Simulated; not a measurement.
# HoS2Na, a composed functional: a self-consistent calculation at fixed positions

Program: an electronic-structure code (development build), plane waves with its own PAW datasets. The cell is strained, with displaced atoms. It was generated, and needn't be a real material.

## Input

Lengths are in Å, energies in eV and positions fractional. Keys for the starting density, mixing and convergence are left out.

```yaml
crystal:
  lattice:
    - [1.957782, 3.383003, 0.005374]
    - [-1.957773, 3.382998, 0.001045]
    - [0.007235, -2.249134, 6.543137]
  atoms:
    - { symbol: Ho, position: [0.013069, 0.974588, 0.960082] }
    - { symbol: S, position: [0.326494, 0.210737, 0.801135] }
    - { symbol: S, position: [0.743961, 0.664411, 0.245217] }
    - { symbol: Na, position: [0.519516, 0.456416, 0.488381] }
kpoints:
  mp_grid: { grid: [5, 5, 3], shift: [0.0, 0.5, 0.0] }
magnetization:
  spin_polarized: false
scf:
  occupations: { method: cold, width: 0.0773 }
hamiltonian:
  pseudopotentials: { kind: paw }
  xc: { exchange: r2scan, correlation: pbesol }
basis:
  ecutwfc: 500
```

## Result

- Free energy: -14653.8232 eV per cell, -3663.4558 eV per atom (its zero depends on the PAW datasets)
- Energy extrapolated to zero smearing: -14653.8136 eV per cell
- Valence electrons: 42
- k-points at the start of the run: 38
- Spin: not polarised

Electrons near each atom are the smooth valence density's integral over a sphere (radii in Å: Ho 1.40, S 1.32, Na 1.40). The spheres may overlap, only waves up to 11 Å⁻¹ are summed, and the values aren't ionic charges.

| Atom | Electrons |
|---|---|
| Ho 1 | 19.02 |
| S 2 | 5.67 |
| S 3 | 5.36 |
| Na 4 | 8.30 |

Long-wave Fourier components of the smooth valence density, as the integral over the cell of the density times exp(-iG·r), in electrons:

| h k l | d, Å | Re | Im |
|---|---|---|---|
| 0 0 1 | 6.545 | 11.6 | 3.63 |
| 1 0 0 | 3.341 | 5.83 | 0.00 |
| 0 1 0 | 3.339 | 6.71 | 0.00 |
| 1 1 -1 | 3.333 | 8.65 | -2.53 |
| 0 0 2 | 3.273 | 13.7 | 9.63 |
| 0 1 -1 | 3.204 | 15.5 | -3.05 |
| 1 0 -1 | 3.201 | 14.0 | -5.47 |
| 1 1 0 | 3.200 | 15.3 | 1.17 |
| 1 0 1 | 2.793 | 23.1 | 0.27 |
| 0 1 1 | 2.788 | 22.2 | 8.41 |
| 1 1 -2 | 2.783 | 22.3 | -3.16 |
| 0 1 -2 | 2.567 | 4.47 | -5.36 |
| 1 1 1 | 2.566 | 3.13 | 2.40 |
| 1 0 -2 | 2.562 | 3.60 | -4.96 |

This state isn't known to be the ground state. Spin polarisation was switched off, and a magnetic state may lie much lower.
